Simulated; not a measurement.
# Bi2Ag2Cs4Cl11Pr, PBE: a self-consistent calculation at fixed positions

Program: an electronic-structure code (development build), plane waves with its own PAW datasets. The cell is a crystal's, with a point defect. It was generated, and needn't be a real material.

## Input

Lengths are in Å, energies in eV and positions fractional. Keys for the starting density, mixing and convergence are left out.

```yaml
crystal:
  lattice:
    - [-5.585321, 11.206686, 5.419255]
    - [5.408503, -0.190509, 5.623455]
    - [5.284506, 5.486192, -0.066512]
  atoms:
    - { symbol: Bi, position: [0.982761, 0.977356, 0.012503] }
    - { symbol: Bi, position: [0.497648, 0.530943, 0.003149] }
    - { symbol: Ag, position: [0.249836, 0.780357, 0.493464] }
    - { symbol: Ag, position: [0.741911, 0.260646, 0.483831] }
    - { symbol: Cs, position: [0.384698, 0.134746, 0.738065] }
    - { symbol: Cs, position: [0.889945, 0.616868, 0.74124] }
    - { symbol: Cs, position: [0.116479, 0.351133, 0.260266] }
    - { symbol: Cs, position: [0.611518, 0.876988, 0.24286] }
    - { symbol: Cl, position: [0.359008, 0.098249, 0.294969] }
    - { symbol: Pr, position: [0.881179, 0.593316, 0.266688], spin: 2.0 }
    - { symbol: Cl, position: [0.129517, 0.38759, 0.735179] }
    - { symbol: Cl, position: [0.61686, 0.864665, 0.76812] }
    - { symbol: Cl, position: [0.12219, 0.877946, 0.756636] }
    - { symbol: Cl, position: [0.623549, 0.337927, 0.759589] }
    - { symbol: Cl, position: [0.379574, 0.62738, 0.274066] }
    - { symbol: Cl, position: [0.882359, 0.095302, 0.265617] }
    - { symbol: Cl, position: [0.373949, 0.593984, 0.751827] }
    - { symbol: Cl, position: [0.872146, 0.120196, 0.744772] }
    - { symbol: Cl, position: [0.125166, 0.921759, 0.234541] }
    - { symbol: Cl, position: [0.629637, 0.398597, 0.234456] }
kpoints:
  mp_grid: { grid: [2, 3, 3], shift: [0.0, 0.0, 0.0] }
magnetization:
  spin_polarized: true
scf:
  occupations: { method: fermi_dirac }
hamiltonian:
  pseudopotentials: { kind: paw }
  xc: pbe
basis:
  ecutwfc: 420
```

## Result

- Free energy: -81486.4885 eV per cell, -4074.3244 eV per atom (its zero depends on the PAW datasets)
- Energy extrapolated to zero smearing: -81486.3673 eV per cell
- Valence electrons: 194
- k-points at the start of the run: 10
- Spin: collinear
- Total spin moment of the cell: about 3.9 μB

Electrons near each atom are the smooth valence density's integral over a sphere (radii in Å: Bi 1.40, Ag 1.40, Cs 1.40, Cl 1.28, Pr 1.40). The spheres may overlap, only waves up to 11 Å⁻¹ are summed, and the values aren't ionic charges. The spin moments are the program's own, from other spheres that don't overlap.

| Atom | Electrons | Spin moment, μB |
|---|---|---|
| Bi 1 | 12.88 | 0.09 |
| Bi 2 | 12.58 | 0.01 |
| Ag 3 | 17.93 | 0.01 |
| Ag 4 | 18.03 | 0.00 |
| Cs 5 | 6.67 | 0.00 |
| Cs 6 | 6.67 | 0.05 |
| Cs 7 | 6.67 | 0.01 |
| Cs 8 | 6.67 | 0.01 |
| Cl 9 | 6.22 | 0.00 |
| Pr 10 | 10.68 | 2.61 |
| Cl 11 | 6.15 | 0.02 |
| Cl 12 | 6.21 | 0.00 |
| Cl 13 | 6.20 | 0.01 |
| Cl 14 | 6.19 | 0.00 |
| Cl 15 | 6.19 | 0.00 |
| Cl 16 | 6.22 | 0.01 |
| Cl 17 | 6.16 | 0.00 |
| Cl 18 | 6.18 | 0.03 |
| Cl 19 | 6.17 | 0.03 |
| Cl 20 | 6.19 | 0.00 |

Long-wave Fourier components of the smooth valence density, as its integral over the cell times exp(-iG·r), in electrons:

| h k l | d, Å | Re | Im |
|---|---|---|---|
| 1 0 0 | 12.774 | 3.61 | 3.53 |
| 0 1 0 | 6.823 | 0.23 | 3.85 |
| 1 0 1 | 6.696 | 3.86 | -1.28 |
| 1 -1 0 | 6.541 | -8.91 | -7.01 |
| 0 1 1 | 6.468 | 1.64 | 6.21 |
| 2 0 0 | 6.387 | -5.00 | 5.39 |
| 0 0 1 | 6.345 | -12.6 | -7.40 |
| 1 1 1 | 6.249 | -17.0 | 4.91 |
| 1 1 0 | 5.604 | 50.9 | -5.64 |
| 2 0 1 | 5.587 | 58.9 | -0.52 |
| 1 -1 -1 | 5.388 | 58.6 | 8.17 |
| 2 -1 0 | 5.163 | 2.97 | -9.25 |
| 2 1 1 | 5.027 | 3.65 | 9.11 |
| 1 0 -1 | 5.024 | -3.67 | 7.33 |

This state isn't known to be the ground state. An open f shell has many self-consistent states, and a run often ends in a higher one.
